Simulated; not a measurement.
# Ge2O6Li4, PBE: a self-consistent calculation at fixed positions

Program: an electronic-structure code (development build), plane waves with its own PAW datasets. The cell matches entry 8103600 of the Crystallography Open Database, at 1.040 times its volume per atom.

## Input

Lengths are in Å, energies in eV and positions fractional. Keys for the starting density, mixing and convergence are left out.

```yaml
crystal:
  lattice:
    - [0.0, 5.553825, 0.0]
    - [4.881002, -2.776912, 0.0]
    - [0.0, 0.0, -4.907348]
  atoms:
    - { symbol: Ge, position: [0.1782, 0.0, 0.5] }
    - { symbol: Ge, position: [0.8218, 0.0, 0.0] }
    - { symbol: O, position: [0.1315, 0.0, 0.1297] }
    - { symbol: O, position: [0.8685, 0.0, 0.6297] }
    - { symbol: Li, position: [0.5198, 0.3516, 0.9847] }
    - { symbol: Li, position: [0.4802, 0.6484, 0.4847] }
    - { symbol: Li, position: [0.1682, 0.6484, 0.9847] }
    - { symbol: Li, position: [0.8318, 0.3516, 0.4847] }
    - { symbol: O, position: [0.4695, 0.3044, 0.5914] }
    - { symbol: O, position: [0.5305, 0.6956, 0.0914] }
    - { symbol: O, position: [0.1651, 0.6956, 0.5914] }
    - { symbol: O, position: [0.8349, 0.3044, 0.0914] }
kpoints:
  mp_grid: { grid: [4, 4, 4], shift: [0.0, 0.5, 0.5] }
magnetization:
  spin_polarized: false
scf:
  occupations: { method: fermi_dirac }
  lower_state_search: "off"
hamiltonian:
  pseudopotentials: { kind: paw }
  xc: pbe
basis:
  ecutwfc: 420
```

## Result

- Free energy: -12822.1132 eV per cell, -1068.5094 eV per atom (its zero depends on the PAW datasets)
- Energy extrapolated to zero smearing: -12822.1132 eV per cell
- Valence electrons: 76
- k-points at the start of the run: 12
- Spin: not polarised

Electrons near each atom are the smooth valence density's integral over a sphere (radii in Å: Ge 1.40, O 0.95, Li 1.40). The spheres may overlap, only waves up to 11 Å⁻¹ are summed, and the values aren't ionic charges.

| Atom | Electrons |
|---|---|
| Ge 1 | 14.77 |
| Ge 2 | 14.77 |
| O 3 | 5.77 |
| O 4 | 5.77 |
| Li 5 | 3.45 |
| Li 6 | 3.45 |
| Li 7 | 3.45 |
| Li 8 | 3.45 |
| O 9 | 5.76 |
| O 10 | 5.76 |
| O 11 | 5.76 |
| O 12 | 5.76 |

Long-wave Fourier components of the smooth valence density, as its integral over the cell times exp(-iG·r), in electrons:

| h k l | d, Å | Re | Im |
|---|---|---|---|
| 0 1 0 | 4.881 | 21.0 | 0.00 |
| 1 0 0 | 4.827 | 9.85 | 0.00 |
| 1 -1 0 | 4.827 | 9.85 | 0.00 |
| 1 0 1 | 3.441 | 0.75 | 19.1 |
| 1 0 -1 | 3.441 | -0.75 | 19.1 |
| 1 -1 1 | 3.441 | 0.75 | 19.1 |
| 1 -1 -1 | 3.441 | -0.75 | 19.1 |
| 1 1 0 | 2.808 | 24.8 | 0.00 |
| 1 -2 0 | 2.808 | 24.8 | 0.00 |
| 2 -1 0 | 2.777 | -26.3 | 0.00 |
| 0 0 2 | 2.454 | 29.5 | -20.6 |
| 0 2 0 | 2.441 | 10.4 | 0.00 |
| 1 1 1 | 2.437 | -12.0 | 5.38 |
| 1 1 -1 | 2.437 | 12.0 | 5.38 |

This state isn't known to be the ground state.
